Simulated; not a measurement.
# Gd2Br2O2, ωPBEh: a self-consistent calculation at fixed positions

Program: an electronic-structure code (development build), plane waves with its own PAW datasets. The cell is a known structure type with other elements put in, at an estimated volume. It was generated, and needn't be a real material.

## Input

Lengths are in Å, energies in eV and positions fractional. Keys for the starting density, mixing and convergence are left out.

```yaml
crystal:
  lattice:
    - [3.991627, 0.0, 0.0]
    - [0.0, 3.991627, 0.0]
    - [0.0, 0.0, 7.66248]
  atoms:
    - { symbol: Gd, position: [0.0, 0.5, 0.1789], spin: 7.0 }
    - { symbol: Gd, position: [0.5, 0.0, 0.8211], spin: -7.0 }
    - { symbol: Br, position: [0.0, 0.5, 0.6183] }
    - { symbol: Br, position: [0.5, 0.0, 0.3817] }
    - { symbol: O, position: [0.0, 0.0, 0.0] }
    - { symbol: O, position: [0.5, 0.5, 0.0] }
kpoints:
  mp_grid: { grid: [3, 3, 1], shift: [0, 0, 0] }
magnetization:
  spin_polarized: true
scf:
  occupations: { method: fermi_dirac }
hamiltonian:
  pseudopotentials: { kind: paw }
  xc: wpbeh
basis:
  ecutwfc: 420
```

## Result

The hybrid ran on the mesh above. Its free energy and density were then corrected to a 5×5×3 mesh, by adding the change that a PBE run showed between the two meshes.

- Free energy: -25372.5446 eV per cell, -4228.7574 eV per atom (its zero depends on the PAW datasets)
- Valence electrons: 62
- k-points at the start of the run: 3
- Spin: collinear
- Total spin moment of the cell: about 0.0 μB

Electrons near each atom are the smooth valence density's integral over a sphere (radii in Å: Gd 1.40, Br 1.40, O 0.95). The spheres may overlap, only waves up to 11 Å⁻¹ are summed, and the values aren't ionic charges. The spin moments are the program's own, from other spheres that don't overlap.

| Atom | Electrons | Spin moment, μB |
|---|---|---|
| Gd 1 | 15.51 | 6.92 |
| Gd 2 | 15.51 | -6.92 |
| Br 3 | 6.14 | 0.01 |
| Br 4 | 6.14 | -0.01 |
| O 5 | 5.67 | 0.00 |
| O 6 | 5.67 | 0.00 |

Long-wave Fourier components of the smooth valence density, as its integral over the cell times exp(-iG·r), in electrons:

| h k l | d, Å | Re | Im |
|---|---|---|---|
| 0 0 1 | 7.662 | 16.6 | 0.00 |
| 0 0 2 | 3.831 | -4.23 | 0.00 |
| 0 1 1 | 3.540 | 0.00 | 16.0 |
| 0 1 -1 | 3.540 | 0.00 | -16.0 |
| 1 0 1 | 3.540 | 0.00 | -16.0 |
| 1 0 -1 | 3.540 | 0.00 | 16.0 |
| 1 1 0 | 2.822 | -15.9 | 0.00 |
| 1 -1 0 | 2.822 | -15.9 | 0.00 |
| 0 1 2 | 2.764 | 0.00 | 19.9 |
| 0 1 -2 | 2.764 | 0.00 | -19.9 |
| 1 0 2 | 2.764 | 0.00 | -19.9 |
| 1 0 -2 | 2.764 | 0.00 | 19.9 |
| 1 1 1 | 2.648 | 3.61 | 0.00 |
| 1 1 -1 | 2.648 | 3.61 | 0.00 |

This state isn't known to be the ground state.
